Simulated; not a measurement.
# Lu2Cl2O4H4, a composed functional: a self-consistent calculation at fixed positions

Program: an electronic-structure code (development build), plane waves with its own PAW datasets. The cell is a known structure type with other elements put in, at an estimated volume. It was generated, and needn't be a real material.

## Input

Lengths are in Å, energies in eV and positions fractional. Keys for the starting density, mixing and convergence are left out.

```yaml
crystal:
  lattice:
    - [6.200441, 0.0, 0.0]
    - [0.0, 3.57263, 0.0]
    - [-1.785986, 0.0, 6.30986]
  atoms:
    - { symbol: Lu, position: [0.28161, 0.25, 0.10881] }
    - { symbol: Lu, position: [0.71839, 0.75, 0.89119] }
    - { symbol: Cl, position: [0.2296, 0.75, 0.4254] }
    - { symbol: Cl, position: [0.7704, 0.25, 0.5746] }
    - { symbol: O, position: [0.1051, 0.75, 0.9081] }
    - { symbol: O, position: [0.8949, 0.25, 0.0919] }
    - { symbol: H, position: [0.1292, 0.75, 0.7668] }
    - { symbol: H, position: [0.8708, 0.25, 0.2332] }
    - { symbol: O, position: [0.5447, 0.75, 0.1597] }
    - { symbol: O, position: [0.4553, 0.25, 0.8403] }
    - { symbol: H, position: [0.6506, 0.75, 0.3008] }
    - { symbol: H, position: [0.3494, 0.25, 0.6992] }
kpoints:
  mp_grid: { grid: [3, 5, 3], shift: [0.5, 0.5, 0.0] }
magnetization:
  spin_polarized: false
scf:
  occupations: { method: fermi_dirac }
  lower_state_search: "off"
hamiltonian:
  pseudopotentials: { kind: paw }
  xc: { exchange: { rpw86: 0.85, rpbe: 0.15 }, correlation: pbe }
basis:
  ecutwfc: 420
```

## Result

- Free energy: -34143.7975 eV per cell, -2845.3165 eV per atom (its zero depends on the PAW datasets)
- Energy extrapolated to zero smearing: -34143.7975 eV per cell
- Valence electrons: 92
- k-points at the start of the run: 15
- Spin: not polarised

Electrons near each atom are the smooth valence density's integral over a sphere (radii in Å: Lu 1.40, Cl 1.28, O 0.95, H 0.66). The spheres may overlap, only waves up to 11 Å⁻¹ are summed, and the values aren't ionic charges.

| Atom | Electrons |
|---|---|
| Lu 1 | 22.85 |
| Lu 2 | 22.85 |
| Cl 3 | 6.26 |
| Cl 4 | 6.26 |
| O 5 | 5.90 |
| O 6 | 5.90 |
| H 7 | 1.02 |
| H 8 | 1.02 |
| O 9 | 5.89 |
| O 10 | 5.89 |
| H 11 | 1.03 |
| H 12 | 1.03 |

Long-wave Fourier components of the smooth valence density, as its integral over the cell times exp(-iG·r), in electrons:

| h k l | d, Å | Re | Im |
|---|---|---|---|
| 0 0 1 | 6.310 | 39.2 | 0.00 |
| 1 0 0 | 5.966 | -8.97 | 0.00 |
| 1 0 -1 | 5.080 | 17.0 | 0.00 |
| 1 0 1 | 3.844 | -25.7 | 0.00 |
| 1 0 -2 | 3.168 | 26.2 | 0.00 |
| 0 0 2 | 3.155 | 9.63 | 0.00 |
| 0 1 1 | 3.109 | -16.0 | 0.00 |
| 0 1 -1 | 3.109 | 16.0 | 0.00 |
| 1 1 0 | 3.065 | -23.8 | 0.00 |
| 1 -1 0 | 3.065 | 23.8 | 0.00 |
| 2 0 -1 | 3.035 | -20.8 | 0.00 |
| 2 0 0 | 2.983 | -28.8 | 0.00 |
| 1 1 -1 | 2.922 | -20.4 | 0.00 |
| 1 -1 -1 | 2.922 | 20.4 | 0.00 |

This state isn't known to be the ground state.
